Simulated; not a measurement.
# C4Rb4Mn2, PBE: a self-consistent calculation at fixed positions

Program: an electronic-structure code (development build), plane waves with its own PAW datasets. The cell is a known structure type with other elements put in, at an estimated volume. It was generated, and needn't be a real material.

## Input

Lengths are in Å, energies in eV and positions fractional. Keys for the starting density, mixing and convergence are left out.

```yaml
crystal:
  lattice:
    - [0.0, 0.0, 5.834919]
    - [6.598696, 0.0, 0.0]
    - [3.299348, 6.089821, -2.91746]
  atoms:
    - { symbol: C, position: [0.8996, 0.2877, 0.7992] }
    - { symbol: C, position: [0.1004, 0.7123, 0.2008] }
    - { symbol: C, position: [0.6004, 0.0869, 0.2008] }
    - { symbol: C, position: [0.3996, 0.9131, 0.7992] }
    - { symbol: Rb, position: [0.14885, 0.19605, 0.2977] }
    - { symbol: Rb, position: [0.85115, 0.80395, 0.7023] }
    - { symbol: Rb, position: [0.35115, 0.49375, 0.7023] }
    - { symbol: Rb, position: [0.64885, 0.50625, 0.2977] }
    - { symbol: Mn, position: [0.25, 0.0, 0.0] }
    - { symbol: Mn, position: [0.75, 0.0, 0.0] }
kpoints:
  mp_grid: { grid: [4, 3, 3], shift: [0.5, 0.0, 0.5] }
magnetization:
  spin_polarized: false
scf:
  occupations: { method: fermi_dirac }
  lower_state_search: "off"
hamiltonian:
  pseudopotentials: { kind: paw }
  xc: pbe
basis:
  ecutwfc: 420
```

## Result

- Free energy: -21857.5171 eV per cell, -2185.7517 eV per atom (its zero depends on the PAW datasets)
- Energy extrapolated to zero smearing: -21857.3529 eV per cell
- Valence electrons: 82
- k-points at the start of the run: 12
- Spin: not polarised

Electrons near each atom are the smooth valence density's integral over a sphere (radii in Å: C 1.06, Rb 1.40, Mn 1.40). The spheres may overlap, only waves up to 11 Å⁻¹ are summed, and the values aren't ionic charges.

| Atom | Electrons |
|---|---|
| C 1 | 3.28 |
| C 2 | 3.28 |
| C 3 | 3.28 |
| C 4 | 3.28 |
| Rb 5 | 7.50 |
| Rb 6 | 7.50 |
| Rb 7 | 7.50 |
| Rb 8 | 7.50 |
| Mn 9 | 14.28 |
| Mn 10 | 14.28 |

Long-wave Fourier components of the smooth valence density, as its integral over the cell times exp(-iG·r), in electrons:

| h k l | d, Å | Re | Im |
|---|---|---|---|
| 0 0 1 | 6.090 | 23.0 | 0.00 |
| 0 1 0 | 5.802 | 21.9 | 0.00 |
| 0 1 1 | 5.802 | 21.9 | 0.00 |
| 1 -1 0 | 3.551 | 6.10 | 0.00 |
| 1 1 1 | 3.551 | -6.10 | 0.00 |
| 1 1 -1 | 3.551 | 6.10 | 0.00 |
| 1 -1 -2 | 3.551 | -6.10 | 0.00 |
| 0 1 2 | 3.458 | 31.5 | 0.00 |
| 0 1 -1 | 3.458 | 31.5 | 0.00 |
| 0 2 1 | 3.299 | 7.43 | 0.00 |
| 0 0 2 | 3.045 | -1.10 | 0.00 |
| 2 0 -1 | 2.917 | 4.71 | 0.00 |
| 0 2 0 | 2.901 | 20.0 | 0.00 |
| 0 2 2 | 2.901 | 20.0 | 0.00 |

This state isn't known to be the ground state.
